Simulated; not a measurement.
# Se4In4, PBE: a self-consistent calculation at fixed positions

Program: an electronic-structure code (development build), plane waves with its own PAW datasets. The cell is disordered. It was generated, and needn't be a real material.

## Input

Lengths are in Å, energies in eV and positions fractional. Keys for the starting density, mixing and convergence are left out.

```yaml
crystal:
  lattice:
    - [5.507733, 0.595851, 0.802023]
    - [0.339182, 5.408413, 0.855447]
    - [-0.560019, -0.129911, 7.533311]
  atoms:
    - { symbol: Se, position: [0.129822, 0.456781, 0.792455] }
    - { symbol: Se, position: [0.433268, 0.124886, 0.517211] }
    - { symbol: Se, position: [0.823283, 0.905007, 0.080721] }
    - { symbol: Se, position: [0.962406, 0.962756, 0.614193] }
    - { symbol: In, position: [0.33694, 0.909223, 0.923224] }
    - { symbol: In, position: [0.238674, 0.651763, 0.326792] }
    - { symbol: In, position: [0.796509, 0.376093, 0.258335] }
    - { symbol: In, position: [0.624937, 0.566019, 0.637576] }
kpoints:
  mp_grid: { grid: [4, 4, 3], shift: [0.0, 0.5, 0.0] }
magnetization:
  spin_polarized: false
scf:
  occupations: { method: fermi_dirac }
  lower_state_search: "off"
hamiltonian:
  pseudopotentials: { kind: paw }
  xc: pbe
basis:
  ecutwfc: 420
```

## Result

- Free energy: -44267.3392 eV per cell, -5533.4174 eV per atom (its zero depends on the PAW datasets)
- Energy extrapolated to zero smearing: -44267.2396 eV per cell
- Valence electrons: 116
- k-points at the start of the run: 24
- Spin: not polarised

Electrons near each atom are the smooth valence density's integral over a sphere (radii in Å: Se 1.40, In 1.40). The spheres may overlap, only waves up to 11 Å⁻¹ are summed, and the values aren't ionic charges.

| Atom | Electrons |
|---|---|
| Se 1 | 14.75 |
| Se 2 | 14.78 |
| Se 3 | 14.81 |
| Se 4 | 14.74 |
| In 5 | 11.28 |
| In 6 | 11.31 |
| In 7 | 11.28 |
| In 8 | 11.31 |

Long-wave Fourier components of the smooth valence density, as its integral over the cell times exp(-iG·r), in electrons:

| h k l | d, Å | Re | Im |
|---|---|---|---|
| 0 0 1 | 7.480 | -12.3 | 10.8 |
| 1 0 0 | 5.492 | 7.46 | -2.01 |
| 0 1 0 | 5.347 | 7.16 | 8.70 |
| 0 1 1 | 4.629 | 4.31 | 12.3 |
| 1 0 1 | 4.523 | 22.5 | 4.94 |
| 1 0 -1 | 4.337 | -3.51 | 0.97 |
| 1 1 0 | 4.233 | 2.06 | 9.34 |
| 0 1 -1 | 4.116 | 2.23 | 10.3 |
| 1 1 1 | 3.912 | -3.19 | -12.2 |
| 0 0 2 | 3.740 | -0.61 | -12.2 |
| 1 -1 0 | 3.526 | -1.97 | -1.05 |
| 1 1 -1 | 3.492 | -9.14 | 9.77 |
| 0 1 2 | 3.260 | 39.9 | -15.5 |
| 1 -1 -1 | 3.256 | -2.78 | 2.61 |

This state isn't known to be the ground state.
